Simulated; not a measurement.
# Cu15AgLa8, PBE: a self-consistent calculation at fixed positions

Program: an electronic-structure code (development build), plane waves with its own PAW datasets. The cell is a crystal's, with a point defect. It was generated, and needn't be a real material.

## Input

Lengths are in Å, energies in eV and positions fractional. Keys for the starting density, mixing and convergence are left out.

```yaml
crystal:
  lattice:
    - [0.035417, 7.522029, 0.012034]
    - [-8.597187, -0.040896, 0.012142]
    - [4.287958, 0.03262, 7.607788]
  atoms:
    - { symbol: Cu, position: [0.352392, 0.888491, 0.772986] }
    - { symbol: Cu, position: [0.336353, 0.162092, 0.288783] }
    - { symbol: Cu, position: [0.844896, 0.370149, 0.261228] }
    - { symbol: Cu, position: [0.853304, 0.643306, 0.771556] }
    - { symbol: Cu, position: [0.327215, 0.39196, 0.758974] }
    - { symbol: Cu, position: [0.331583, 0.609954, 0.234787] }
    - { symbol: Cu, position: [0.825134, 0.892005, 0.22909] }
    - { symbol: Cu, position: [0.831674, 0.140711, 0.758408] }
    - { symbol: Cu, position: [0.174417, 0.842113, 0.231649] }
    - { symbol: Cu, position: [0.193215, 0.125017, 0.761681] }
    - { symbol: Ag, position: [0.718627, 0.396607, 0.772481] }
    - { symbol: Cu, position: [0.655534, 0.609861, 0.220931] }
    - { symbol: Cu, position: [0.130052, 0.361685, 0.241885] }
    - { symbol: Cu, position: [0.17928, 0.644416, 0.765569] }
    - { symbol: Cu, position: [0.648886, 0.888353, 0.739944] }
    - { symbol: Cu, position: [0.69467, 0.126802, 0.217179] }
    - { symbol: La, position: [0.986304, 0.033062, 0.001089] }
    - { symbol: La, position: [0.505796, 0.516339, 0.524822] }
    - { symbol: La, position: [0.963742, 0.508431, 0.030658] }
    - { symbol: La, position: [0.944142, 0.73192, 0.495763] }
    - { symbol: La, position: [0.526511, 0.980693, 0.511202] }
    - { symbol: La, position: [0.490222, 0.257735, 0.017971] }
    - { symbol: La, position: [0.011597, 0.216128, 0.458884] }
    - { symbol: La, position: [0.495165, 0.768212, 0.034191] }
kpoints:
  mp_grid: { grid: [3, 3, 3], shift: [0.5, 0.5, 0.0] }
magnetization:
  spin_polarized: false
scf:
  occupations: { method: fermi_dirac, width: 0.0645 }
  lower_state_search: "off"
hamiltonian:
  pseudopotentials: { kind: paw }
  xc: pbe
basis:
  ecutwfc: 420
```

## Result

- Free energy: -156969.9900 eV per cell, -6540.4163 eV per atom (its zero depends on the PAW datasets)
- Energy extrapolated to zero smearing: -156969.8787 eV per cell
- Valence electrons: 392
- k-points at the start of the run: 14
- Spin: not polarised

Electrons near each atom are the smooth valence density's integral over a sphere (radii in Å: Cu 1.40, Ag 1.40, La 1.40). The spheres may overlap, only waves up to 11 Å⁻¹ are summed, and the values aren't ionic charges.

| Atom | Electrons |
|---|---|
| Cu 1 | 18.70 |
| Cu 2 | 18.49 |
| Cu 3 | 18.98 |
| Cu 4 | 18.62 |
| Cu 5 | 18.43 |
| Cu 6 | 18.60 |
| Cu 7 | 18.64 |
| Cu 8 | 18.73 |
| Cu 9 | 18.53 |
| Cu 10 | 18.49 |
| Ag 11 | 18.35 |
| Cu 12 | 18.71 |
| Cu 13 | 18.84 |
| Cu 14 | 18.51 |
| Cu 15 | 18.77 |
| Cu 16 | 18.80 |
| La 17 | 8.30 |
| La 18 | 8.20 |
| La 19 | 8.35 |
| La 20 | 8.22 |
| La 21 | 8.26 |
| La 22 | 8.26 |
| La 23 | 8.25 |
| La 24 | 8.27 |

Long-wave Fourier components of the smooth valence density, as its integral over the cell times exp(-iG·r), in electrons:

| h k l | d, Å | Re | Im |
|---|---|---|---|
| 0 0 1 | 7.614 | 20.0 | -4.88 |
| 1 0 0 | 7.522 | 4.30 | 7.17 |
| 0 1 0 | 7.495 | -3.17 | -2.10 |
| 0 1 -1 | 7.477 | 6.15 | -3.94 |
| 1 0 1 | 5.360 | 6.38 | -3.99 |
| 1 0 -1 | 5.342 | -2.51 | 10.4 |
| 1 -1 1 | 5.329 | 3.78 | -7.15 |
| 1 -1 0 | 5.327 | -8.32 | 14.4 |
| 1 1 0 | 5.292 | -4.83 | -6.77 |
| 1 1 -1 | 5.277 | 7.35 | 9.76 |
| 0 1 1 | 4.376 | -11.9 | 12.5 |
| 0 1 -2 | 4.365 | -11.6 | 2.86 |
| 0 2 -1 | 4.298 | -0.83 | -14.1 |
| 0 0 2 | 3.807 | -203 | -0.37 |

This state isn't known to be the ground state.
